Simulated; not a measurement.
# LaCoO3, LDA +U with spin-orbit coupling: a self-consistent calculation at fixed positions

Program: an electronic-structure code (development build), plane waves with its own PAW datasets. The cell is strained, with displaced atoms. It was generated, and needn't be a real material.

## Input

Lengths are in Å, energies in eV and positions fractional. Keys for the starting density, mixing and convergence are left out.

```yaml
crystal:
  lattice:
    - [3.838566, -0.02088, 0.043024]
    - [-0.02088, 3.862178, -0.057624]
    - [0.043024, -0.057624, 3.789226]
  atoms:
    - { symbol: La, position: [0.015049, 0.024816, 0.021809] }
    - { symbol: Co, position: [0.511267, 0.549409, 0.551896], spin: 3, spin_axis: [0.01135, -0.0152, 0.99982] }
    - { symbol: O, position: [0.482297, 0.484258, 0.023384] }
    - { symbol: O, position: [0.992837, 0.498824, 0.503126] }
    - { symbol: O, position: [0.479139, 0.035669, 0.524666] }
kpoints:
  mp_grid: { grid: [5, 5, 5], shift: [0.5, 0.5, 0.0] }
magnetization:
  noncollinear: true
  spin_orbit: true
scf:
  occupations: { method: fermi_dirac, width: 0.0146 }
hamiltonian:
  pseudopotentials: { kind: paw_fr }
  xc: lda
  hubbard:
    projectors: all-electron-ortho-atomic
    sites: [{ species: Co, l: d, u_eff: 3.85 }]
basis:
  ecutwfc: 420
```

## Result

- Free energy: -12811.5907 eV per cell, -2562.3181 eV per atom (its zero depends on the PAW datasets)
- Energy extrapolated to zero smearing: -12811.5907 eV per cell
- Valence electrons: 46
- k-points at the start of the run: 125
- Spin: spinor wavefunctions, with every site's spin moment under 0.01 μB

Electrons near each atom are the smooth valence density's integral over a sphere (radii in Å: La 1.40, Co 1.39, O 0.95). The spheres may overlap, only waves up to 11 Å⁻¹ are summed, and the values aren't ionic charges.

| Atom | Electrons |
|---|---|
| La 1 | 8.15 |
| Co 2 | 17.88 |
| O 3 | 5.69 |
| O 4 | 5.66 |
| O 5 | 5.66 |

Eigenvalues of the Hubbard occupation matrices (spin and orbital together):

- Co 2 3d: 0.36 0.36 0.37 0.37 0.98 0.98 0.98 0.98 0.99 0.99

Long-wave Fourier components of the smooth valence density, as its integral over the cell times exp(-iG·r), in electrons:

| h k l | d, Å | Re | Im |
|---|---|---|---|
| 0 1 0 | 3.861 | -12.7 | 1.66 |
| 1 0 0 | 3.838 | -13.1 | -0.57 |
| 0 0 1 | 3.787 | -12.5 | 3.77 |
| 0 1 -1 | 2.745 | 11.2 | -0.52 |
| 1 -1 0 | 2.736 | 11.0 | 1.46 |
| 1 0 1 | 2.726 | 9.99 | -5.44 |
| 1 1 0 | 2.708 | 9.91 | -4.22 |
| 1 0 -1 | 2.666 | 10.4 | 2.93 |
| 0 1 1 | 2.664 | 8.61 | -6.23 |
| 1 -1 1 | 2.258 | 2.08 | 1.06 |
| 1 1 -1 | 2.208 | 1.67 | 2.04 |
| 1 1 1 | 2.197 | 4.10 | 5.52 |
| 1 -1 -1 | 2.180 | 2.86 | -2.79 |
| 0 2 0 | 1.930 | 16.8 | -6.40 |

This state isn't known to be the ground state.
